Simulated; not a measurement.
# V4Lu2, a composed functional: a self-consistent calculation at fixed positions

Program: an electronic-structure code (development build), plane waves with its own PAW datasets. The cell is a known structure type with other elements put in, then strained and with its atoms displaced. It was generated, and needn't be a real material.

## Input

Lengths are in Å, energies in eV and positions fractional. Keys for the starting density, mixing and convergence are left out.

```yaml
crystal:
  lattice:
    - [-0.026697, 3.740295, 3.741216]
    - [3.704022, -0.007652, 3.722171]
    - [3.719267, 3.736495, -0.022897]
  atoms:
    - { symbol: V, position: [0.595616, 0.628105, 0.64086] }
    - { symbol: V, position: [0.134255, 0.648452, 0.606092] }
    - { symbol: V, position: [0.635197, 0.586317, 0.108827] }
    - { symbol: V, position: [0.637965, 0.111744, 0.634401] }
    - { symbol: Lu, position: [0.01954, 0.996903, 0.985714] }
    - { symbol: Lu, position: [0.254004, 0.255301, 0.264609] }
kpoints:
  mp_grid: { grid: [4, 4, 4], shift: [0.0, 0.5, 0.5] }
magnetization:
  spin_polarized: false
scf:
  occupations: { method: fermi_dirac }
  lower_state_search: "off"
hamiltonian:
  pseudopotentials: { kind: paw }
  xc: { exchange: r2scan, correlation: pbe }
basis:
  ecutwfc: 500
```

## Result

- Free energy: -41147.4119 eV per cell, -6857.9020 eV per atom (its zero depends on the PAW datasets)
- Energy extrapolated to zero smearing: -41147.2181 eV per cell
- Valence electrons: 102
- k-points at the start of the run: 32
- Spin: not polarised

Electrons near each atom are the smooth valence density's integral over a sphere (radii in Å: V 1.40, Lu 1.40). The spheres may overlap, only waves up to 11 Å⁻¹ are summed, and the values aren't ionic charges.

| Atom | Electrons |
|---|---|
| V 1 | 12.38 |
| V 2 | 12.35 |
| V 3 | 12.34 |
| V 4 | 12.33 |
| Lu 5 | 23.07 |
| Lu 6 | 23.06 |

Long-wave Fourier components of the smooth valence density, as its integral over the cell times exp(-iG·r), in electrons:

| h k l | d, Å | Re | Im |
|---|---|---|---|
| 1 0 0 | 4.334 | 4.58 | -9.23 |
| 0 0 1 | 4.328 | 4.99 | -2.91 |
| 0 1 0 | 4.304 | 5.47 | -5.60 |
| 1 1 1 | 4.293 | 9.70 | 5.12 |
| 1 1 0 | 3.743 | 5.30 | -0.77 |
| 1 0 1 | 3.742 | -1.39 | 1.71 |
| 0 1 1 | 3.725 | -4.97 | 4.02 |
| 1 0 -1 | 2.655 | 31.4 | 2.21 |
| 0 1 -1 | 2.648 | 31.6 | -3.63 |
| 2 1 1 | 2.645 | 31.4 | -5.08 |
| 1 -1 0 | 2.644 | 31.2 | -2.27 |
| 1 1 2 | 2.636 | 31.7 | -5.72 |
| 1 2 1 | 2.626 | 30.2 | -1.33 |
| 1 1 -1 | 2.263 | 21.3 | -27.8 |

This state isn't known to be the ground state.
